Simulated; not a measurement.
# Pb4As2O6Cl4, PBE: a self-consistent calculation at fixed positions

Program: an electronic-structure code (development build), plane waves with its own PAW datasets. The cell is disordered. It was generated, and needn't be a real material.

## Input

Lengths are in Å, energies in eV and positions fractional. Keys for the starting density, mixing and convergence are left out.

```yaml
crystal:
  lattice:
    - [6.880267, 0.32271, 0.004693]
    - [-1.076107, 6.815077, -0.223748]
    - [-0.406187, 0.586131, 7.063668]
  atoms:
    - { symbol: Pb, position: [0.151311, 0.728695, 0.377576] }
    - { symbol: Pb, position: [0.99046, 0.902496, 0.754449] }
    - { symbol: Pb, position: [0.979923, 0.38679, 0.702528] }
    - { symbol: Pb, position: [0.334153, 0.662501, 0.965493] }
    - { symbol: As, position: [0.690486, 0.41765, 0.027101] }
    - { symbol: As, position: [0.812082, 0.063485, 0.377239] }
    - { symbol: O, position: [0.281671, 0.106678, 0.487549] }
    - { symbol: O, position: [0.633174, 0.324035, 0.493317] }
    - { symbol: O, position: [0.044227, 0.423869, 0.143937] }
    - { symbol: O, position: [0.614193, 0.644575, 0.70199] }
    - { symbol: O, position: [0.313819, 0.367543, 0.297659] }
    - { symbol: O, position: [0.314254, 0.062256, 0.961569] }
    - { symbol: Cl, position: [0.567096, 0.636904, 0.359864] }
    - { symbol: Cl, position: [0.565056, 0.989362, 0.719846] }
    - { symbol: Cl, position: [0.406105, 0.329836, 0.733705] }
    - { symbol: Cl, position: [0.739253, 0.832953, 0.072804] }
kpoints:
  mp_grid: { grid: [3, 3, 3], shift: [0.0, 0.0, 0.0] }
magnetization:
  spin_polarized: false
scf:
  occupations: { method: fermi_dirac }
  lower_state_search: "off"
hamiltonian:
  pseudopotentials: { kind: paw }
  xc: pbe
basis:
  ecutwfc: 420
```

## Result

- Free energy: -65036.2533 eV per cell, -4064.7658 eV per atom (its zero depends on the PAW datasets)
- Energy extrapolated to zero smearing: -65036.0187 eV per cell
- Valence electrons: 150
- k-points at the start of the run: 14
- Spin: not polarised

Electrons near each atom are the smooth valence density's integral over a sphere (radii in Å: Pb 1.40, As 1.40, O 0.95, Cl 1.28). The spheres may overlap, only waves up to 11 Å⁻¹ are summed, and the values aren't ionic charges.

| Atom | Electrons |
|---|---|
| Pb 1 | 11.77 |
| Pb 2 | 11.85 |
| Pb 3 | 11.82 |
| Pb 4 | 11.80 |
| As 5 | 13.39 |
| As 6 | 13.41 |
| O 7 | 5.23 |
| O 8 | 5.27 |
| O 9 | 5.29 |
| O 10 | 5.29 |
| O 11 | 5.17 |
| O 12 | 5.28 |
| Cl 13 | 6.04 |
| Cl 14 | 6.03 |
| Cl 15 | 6.00 |
| Cl 16 | 6.16 |

Long-wave Fourier components of the smooth valence density, as its integral over the cell times exp(-iG·r), in electrons:

| h k l | d, Å | Re | Im |
|---|---|---|---|
| 0 0 1 | 7.080 | -2.27 | 6.91 |
| 0 1 0 | 6.852 | -9.33 | 0.92 |
| 1 0 0 | 6.839 | 0.10 | 5.18 |
| 1 -1 0 | 5.122 | 0.12 | 1.42 |
| 0 1 1 | 5.059 | -13.7 | 11.4 |
| 1 0 -1 | 5.037 | -9.20 | -1.98 |
| 1 0 1 | 4.808 | -7.86 | 0.30 |
| 0 1 -1 | 4.799 | -15.5 | 3.49 |
| 1 1 0 | 4.601 | 17.8 | 3.69 |
| 1 -1 -1 | 4.304 | -10.0 | -7.11 |
| 1 -1 1 | 4.010 | 6.12 | 0.27 |
| 1 1 1 | 3.865 | 8.41 | -20.5 |
| 1 1 -1 | 3.851 | -11.4 | -5.75 |
| 0 0 2 | 3.540 | 1.57 | 12.1 |

This state isn't known to be the ground state.
